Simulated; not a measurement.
# I4Al4La6, r2SCAN: a self-consistent calculation at fixed positions

Program: an electronic-structure code (development build), plane waves with its own PAW datasets. The cell is a slab in vacuum. It was generated, and needn't be a real material.

## Input

Lengths are in Å, energies in eV and positions fractional. Keys for the starting density, mixing and convergence are left out.

```yaml
crystal:
  lattice:
    - [10.167757, 0.0, 0.0]
    - [-3.820068, 10.831967, 0.0]
    - [0.0, 0.0, 20.97422987]
  atoms:
    - { symbol: I, position: [0.980961, 0.841014, 0.42463099] }
    - { symbol: I, position: [0.942164, 0.218694, 0.59474078] }
    - { symbol: Al, position: [0.565607, 0.50178, 0.52558065] }
    - { symbol: Al, position: [0.35636, 0.559692, 0.49471066] }
    - { symbol: La, position: [0.622025, 0.694879, 0.40525922] }
    - { symbol: La, position: [0.360979, 0.302312, 0.41885593] }
    - { symbol: La, position: [0.886317, 0.648145, 0.54541937] }
    - { symbol: La, position: [0.030622, 0.415803, 0.47902822] }
    - { symbol: La, position: [0.628123, 0.236897, 0.5630662] }
    - { symbol: La, position: [0.286543, 0.821552, 0.46317257] }
    - { symbol: I, position: [0.634834, 0.97019, 0.48476177] }
    - { symbol: I, position: [0.290815, 0.093577, 0.53662389] }
    - { symbol: Al, position: [0.715313, 0.42632, 0.44289723] }
    - { symbol: Al, position: [0.194281, 0.631676, 0.58136278] }
kpoints:
  mp_grid: { grid: [2, 2, 1], shift: [0.5, 0.5, 0.0] }
magnetization:
  spin_polarized: false
scf:
  occupations: { method: fermi_dirac }
  lower_state_search: "off"
hamiltonian:
  pseudopotentials: { kind: paw }
  xc: r2scan
efield:
  axis: 3
  dipole_correction: true
basis:
  ecutwfc: 500
```

## Result

- Free energy: -69863.8959 eV per cell, -4990.2783 eV per atom (its zero depends on the PAW datasets)
- Energy extrapolated to zero smearing: -69863.6331 eV per cell
- Valence electrons: 146
- k-points at the start of the run: 2
- Spin: not polarised

Electrons near each atom are the smooth valence density's integral over a sphere (radii in Å: I 1.40, Al 1.40, La 1.40). The spheres may overlap, only waves up to 11 Å⁻¹ are summed, and the values aren't ionic charges.

| Atom | Electrons |
|---|---|
| I 1 | 15.13 |
| I 2 | 15.11 |
| Al 3 | 2.00 |
| Al 4 | 1.99 |
| La 5 | 8.12 |
| La 6 | 8.12 |
| La 7 | 8.15 |
| La 8 | 8.13 |
| La 9 | 8.10 |
| La 10 | 8.11 |
| I 11 | 15.10 |
| I 12 | 15.12 |
| Al 13 | 1.87 |
| Al 14 | 1.79 |

Long-wave Fourier components of the smooth valence density, as the integral over the cell of the density times exp(-iG·r), in electrons:

| h k l | d, Å | Re | Im |
|---|---|---|---|
| 0 0 1 | 20.974 | -133 | -3.09 |
| 0 1 0 | 10.832 | 15.6 | -4.46 |
| 0 0 2 | 10.487 | 97.5 | 5.00 |
| 0 1 1 | 9.624 | 4.02 | 4.57 |
| 0 1 -1 | 9.624 | -34.9 | 2.15 |
| 1 0 0 | 9.589 | 7.38 | 4.53 |
| 1 -1 0 | 8.772 | -1.19 | -8.18 |
| 1 0 1 | 8.721 | -7.35 | 3.95 |
| 1 0 -1 | 8.721 | -3.18 | -10.2 |
| 1 -1 1 | 8.093 | -1.90 | -4.35 |
| 1 -1 -1 | 8.093 | 8.15 | 21.3 |
| 0 1 2 | 7.535 | -17.8 | -2.11 |
| 0 1 -2 | 7.535 | 47.0 | 1.06 |
| 1 0 2 | 7.077 | 3.06 | -10.7 |

This state isn't known to be the ground state.
